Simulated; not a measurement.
# Pd5Sm, PBE: a self-consistent calculation at fixed positions

Program: an electronic-structure code (development build), plane waves with its own PAW datasets. The cell is a known structure type with other elements put in, at an estimated volume. It was generated, and needn't be a real material.

## Input

Lengths are in Å, energies in eV and positions fractional. Keys for the starting density, mixing and convergence are left out.

```yaml
crystal:
  lattice:
    - [2.57570342, 4.46124449, 0.0]
    - [-2.57570342, 4.46124449, 0.0]
    - [0.0, 0.0, 4.2356006]
  symmetry: { detect: false, time_reversal: true }
  atoms:
    - { symbol: Pd, position: [0.5, 0.5, 0.5], spin: 1.0 }
    - { symbol: Pd, position: [0.5, 0.0, 0.5], spin: 1.0 }
    - { symbol: Pd, position: [0.0, 0.5, 0.5], spin: 1.0 }
    - { symbol: Sm, position: [0.0, 0.0, 0.0], spin: 5.0 }
    - { symbol: Pd, position: [0.3333, 0.3334, 0.0], spin: 1.0 }
    - { symbol: Pd, position: [0.6666, 0.6667, 0.0], spin: 1.0 }
kpoints:
  mp_grid: { grid: [4, 4, 4], shift: [0.0, 0.0, 0.0] }
magnetization:
  spin_polarized: true
scf:
  occupations: { method: cold, width: 0.017 }
  lower_state_search: "off"
hamiltonian:
  pseudopotentials: { kind: paw }
  xc: pbe
basis:
  ecutwfc: 420
```

## Result

- Free energy: -43110.4928 eV per cell, -7185.0821 eV per atom (its zero depends on the PAW datasets)
- Energy extrapolated to zero smearing: -43110.4928 eV per cell
- Valence electrons: 106
- k-points at the start of the run: 36
- Spin: collinear
- Total spin moment of the cell: about 5.3 μB

Electrons near each atom are the smooth valence density's integral over a sphere (radii in Å: Pd 1.40, Sm 1.40). The spheres may overlap, only waves up to 11 Å⁻¹ are summed, and the values aren't ionic charges. The spin moments are the program's own, from other spheres that don't overlap.

| Atom | Electrons | Spin moment, μB |
|---|---|---|
| Pd 1 | 17.66 | -0.04 |
| Pd 2 | 17.66 | -0.04 |
| Pd 3 | 17.66 | -0.04 |
| Sm 4 | 13.75 | 5.39 |
| Pd 5 | 17.62 | -0.05 |
| Pd 6 | 17.62 | -0.05 |

Long-wave Fourier components of the smooth valence density, as the integral over the cell of the density times exp(-iG·r), in electrons:

| h k l | d, Å | Re | Im |
|---|---|---|---|
| 0 1 0 | 4.461 | -17.6 | 0.00 |
| 1 0 0 | 4.461 | -17.6 | 0.00 |
| 1 1 0 | 4.461 | -17.6 | 0.00 |
| 0 0 1 | 4.236 | -2.90 | 0.00 |
| 0 1 1 | 3.072 | 8.89 | 0.00 |
| 0 1 -1 | 3.072 | 8.89 | 0.00 |
| 1 0 1 | 3.072 | 8.89 | 0.00 |
| 1 0 -1 | 3.072 | 8.89 | 0.00 |
| 1 1 1 | 3.072 | 8.89 | 0.00 |
| 1 1 -1 | 3.072 | 8.89 | 0.00 |
| 1 -1 0 | 2.576 | 17.4 | 0.01 |
| 1 2 0 | 2.576 | 17.4 | -0.01 |
| 2 1 0 | 2.576 | 17.4 | 0.01 |
| 0 2 0 | 2.231 | 23.2 | 0.01 |

This state isn't known to be the ground state. An open f shell has many self-consistent states, and a run often ends in a higher one.
